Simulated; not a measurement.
# Fe2Sb4, a composed functional: a self-consistent calculation at fixed positions

Program: an electronic-structure code (development build), plane waves with its own PAW datasets. The cell is a known structure type with other elements put in, at an estimated volume. It was generated, and needn't be a real material.

## Input

Lengths are in Å, energies in eV and positions fractional. Keys for the starting density, mixing and convergence are left out.

```yaml
crystal:
  lattice:
    - [5.705196, 0.0, 0.0]
    - [0.0, 6.441954, 0.0]
    - [0.0, 0.0, 3.101789]
  atoms:
    - { symbol: Fe, position: [0.0, 0.0, 0.0] }
    - { symbol: Fe, position: [0.5, 0.5, 0.5] }
    - { symbol: Sb, position: [0.1763, 0.3624, 0.0] }
    - { symbol: Sb, position: [0.8237, 0.6376, 0.0] }
    - { symbol: Sb, position: [0.6763, 0.1376, 0.5] }
    - { symbol: Sb, position: [0.3237, 0.8624, 0.5] }
kpoints:
  mp_grid: { grid: [3, 3, 6], shift: [0.0, 0.0, 0.0] }
magnetization:
  spin_polarized: false
scf:
  occupations: { method: fermi_dirac }
  lower_state_search: "off"
hamiltonian:
  pseudopotentials: { kind: paw }
  xc: { exchange: { slater: 0.47, rpw86: 0.53 }, correlation: lda }
basis:
  ecutwfc: 420
```

## Result

- Free energy: -34847.3354 eV per cell, -5807.8892 eV per atom (its zero depends on the PAW datasets)
- Energy extrapolated to zero smearing: -34847.2943 eV per cell
- Valence electrons: 92
- k-points at the start of the run: 16
- Spin: not polarised

Electrons near each atom are the smooth valence density's integral over a sphere (radii in Å: Fe 1.40, Sb 1.40). The spheres may overlap, only waves up to 11 Å⁻¹ are summed, and the values aren't ionic charges.

| Atom | Electrons |
|---|---|
| Fe 1 | 16.05 |
| Fe 2 | 16.05 |
| Sb 3 | 13.36 |
| Sb 4 | 13.36 |
| Sb 5 | 13.36 |
| Sb 6 | 13.36 |

Long-wave Fourier components of the smooth valence density, as its integral over the cell times exp(-iG·r), in electrons:

| h k l | d, Å | Re | Im |
|---|---|---|---|
| 1 1 0 | 4.271 | 14.0 | 0.00 |
| 1 -1 0 | 4.271 | 14.0 | 0.00 |
| 0 2 0 | 3.221 | 18.0 | 0.00 |
| 2 0 0 | 2.853 | 1.84 | 0.00 |
| 1 2 0 | 2.805 | 29.6 | 0.00 |
| 1 -2 0 | 2.805 | -29.6 | 0.00 |
| 0 1 1 | 2.795 | 0.34 | 0.00 |
| 0 1 -1 | 2.795 | 0.34 | 0.00 |
| 1 0 1 | 2.725 | 36.6 | 0.00 |
| 1 0 -1 | 2.725 | 36.6 | 0.00 |
| 2 1 0 | 2.608 | -19.1 | 0.00 |
| 2 -1 0 | 2.608 | 19.1 | 0.00 |
| 1 1 1 | 2.510 | -20.6 | 0.00 |
| 1 1 -1 | 2.510 | -20.6 | 0.00 |

This state isn't known to be the ground state.
